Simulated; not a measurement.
# Se4Cm2, r2SCAN: a self-consistent calculation at fixed positions

Program: an electronic-structure code (development build), plane waves with its own PAW datasets. The cell is strained, with displaced atoms. It was generated, and needn't be a real material.

## Input

Lengths are in Å, energies in eV and positions fractional. Keys for the starting density, mixing and convergence are left out.

```yaml
crystal:
  lattice:
    - [4.020053, -0.030947, -0.069413]
    - [-0.030947, 4.042191, -0.025497]
    - [-0.141826, -0.052095, 8.615318]
  atoms:
    - { symbol: Se, position: [0.01823, 0.898902, 0.979397] }
    - { symbol: Se, position: [0.43379, 0.552724, 0.017698] }
    - { symbol: Se, position: [0.486226, 0.039279, 0.634174] }
    - { symbol: Se, position: [0.017302, 0.416746, 0.38852] }
    - { symbol: Cm, position: [0.443697, 0.997814, 0.282483] }
    - { symbol: Cm, position: [0.006003, 0.516175, 0.762594] }
kpoints:
  mp_grid: { grid: [5, 5, 2], shift: [0.0, 0.0, 0.5] }
magnetization:
  spin_polarized: false
scf:
  occupations: { method: fermi_dirac, width: 0.0544 }
hamiltonian:
  pseudopotentials: { kind: paw }
  xc: r2scan
basis:
  ecutwfc: 500
```

## Result

- Free energy: -54307.4355 eV per cell, -9051.2392 eV per atom (its zero depends on the PAW datasets)
- Energy extrapolated to zero smearing: -54307.3985 eV per cell
- Valence electrons: 100
- k-points at the start of the run: 25
- Spin: not polarised

Electrons near each atom are the smooth valence density's integral over a sphere (radii in Å: Se 1.40, Cm 1.40). The spheres may overlap, only waves up to 11 Å⁻¹ are summed, and the values aren't ionic charges.

| Atom | Electrons |
|---|---|
| Se 1 | 15.45 |
| Se 2 | 15.31 |
| Se 3 | 15.08 |
| Se 4 | 15.17 |
| Cm 5 | 15.49 |
| Cm 6 | 15.62 |

Long-wave Fourier components of the smooth valence density, as its integral over the cell times exp(-iG·r), in electrons:

| h k l | d, Å | Re | Im |
|---|---|---|---|
| 0 0 1 | 8.611 | 6.26 | 2.14 |
| 0 0 2 | 4.306 | 1.50 | 7.52 |
| 0 1 0 | 4.042 | -0.42 | 3.56 |
| 1 0 0 | 4.018 | 1.75 | -13.8 |
| 1 0 -1 | 3.689 | 6.82 | -11.6 |
| 0 1 -1 | 3.677 | -1.52 | 22.2 |
| 0 1 1 | 3.641 | -8.04 | 13.6 |
| 1 0 1 | 3.595 | -1.06 | 3.79 |
| 1 0 -2 | 2.989 | 1.63 | -26.6 |
| 0 1 -2 | 2.966 | -5.43 | 21.0 |
| 0 1 2 | 2.928 | -2.14 | -5.08 |
| 1 0 2 | 2.889 | 3.55 | 21.8 |
| 1 -1 0 | 2.872 | -20.8 | -0.92 |
| 0 0 3 | 2.870 | 36.7 | -3.86 |

This state isn't known to be the ground state.
